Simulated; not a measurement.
# O2C2H4, r2SCAN: a self-consistent calculation at fixed positions

Program: an electronic-structure code (development build), plane waves with its own PAW datasets. The system is an isolated atom, molecule or cluster in a periodic box.

## Input

Lengths are in Å, energies in eV and positions fractional. Keys for the starting density, mixing and convergence are left out.

```yaml
crystal:
  lattice:
    - [10.506569, 0.0, 0.0]
    - [0.0, 10.876579, 0.0]
    - [0.0, 0.0, 9.737776]
  atoms:
    - { symbol: O, position: [0.36155151, 0.571641228, 0.609904168] }
    - { symbol: C, position: [0.460234753, 0.584129629, 0.537625693] }
    - { symbol: O, position: [0.575993704, 0.515832317, 0.561324521] }
    - { symbol: C, position: [0.560828145, 0.398758355, 0.501560233] }
    - { symbol: H, position: [0.459655142, 0.650748094, 0.458241188] }
    - { symbol: H, position: [0.476239439, 0.355044759, 0.546121623] }
    - { symbol: H, position: [0.63844849, 0.349251906, 0.516290596] }
    - { symbol: H, position: [0.542488099, 0.417631797, 0.390095832] }
kpoints:
  mp_grid: { grid: [1, 1, 1], shift: [0.0, 0.0, 0.0] }
magnetization:
  spin_polarized: false
scf:
  occupations: { method: fermi_dirac, width: 0.0208 }
  lower_state_search: "off"
hamiltonian:
  pseudopotentials: { kind: paw }
  xc: r2scan
basis:
  ecutwfc: 500
```

## Result

- Free energy: -1701.8767 eV per cell, -212.7346 eV per atom (its zero depends on the PAW datasets)
- Energy extrapolated to zero smearing: -1701.8767 eV per cell
- Valence electrons: 24
- k-points at the start of the run: 1
- Spin: not polarised

Electrons near each atom are the smooth valence density's integral over a sphere (radii in Å: O 0.95, C 1.06, H 0.66). The spheres may overlap, only waves up to 11 Å⁻¹ are summed, and the values aren't ionic charges.

| Atom | Electrons |
|---|---|
| O 1 | 5.85 |
| C 2 | 4.98 |
| O 3 | 5.96 |
| C 4 | 4.87 |
| H 5 | 0.91 |
| H 6 | 0.88 |
| H 7 | 1.02 |
| H 8 | 0.86 |

Long-wave Fourier components of the smooth valence density, as its integral over the cell times exp(-iG·r), in electrons:

| h k l | d, Å | Re | Im |
|---|---|---|---|
| 0 1 0 | 10.877 | -20.1 | 1.60 |
| 1 0 0 | 10.507 | -19.5 | -0.78 |
| 0 0 1 | 9.738 | -20.8 | 6.55 |
| 1 1 0 | 7.557 | 19.9 | -0.25 |
| 1 -1 0 | 7.557 | 12.6 | 1.52 |
| 0 1 1 | 7.255 | 15.2 | -6.87 |
| 0 1 -1 | 7.255 | 19.4 | 4.90 |
| 1 0 1 | 7.142 | 19.2 | -4.77 |
| 1 0 -1 | 7.142 | 14.9 | 4.64 |
| 1 1 1 | 5.970 | -17.6 | 5.99 |
| 1 1 -1 | 5.970 | -16.9 | -4.78 |
| 1 -1 1 | 5.970 | -14.3 | 2.69 |
| 1 -1 -1 | 5.970 | -7.94 | -3.57 |
| 0 2 0 | 5.438 | 11.2 | -3.48 |

This state isn't known to be the ground state.
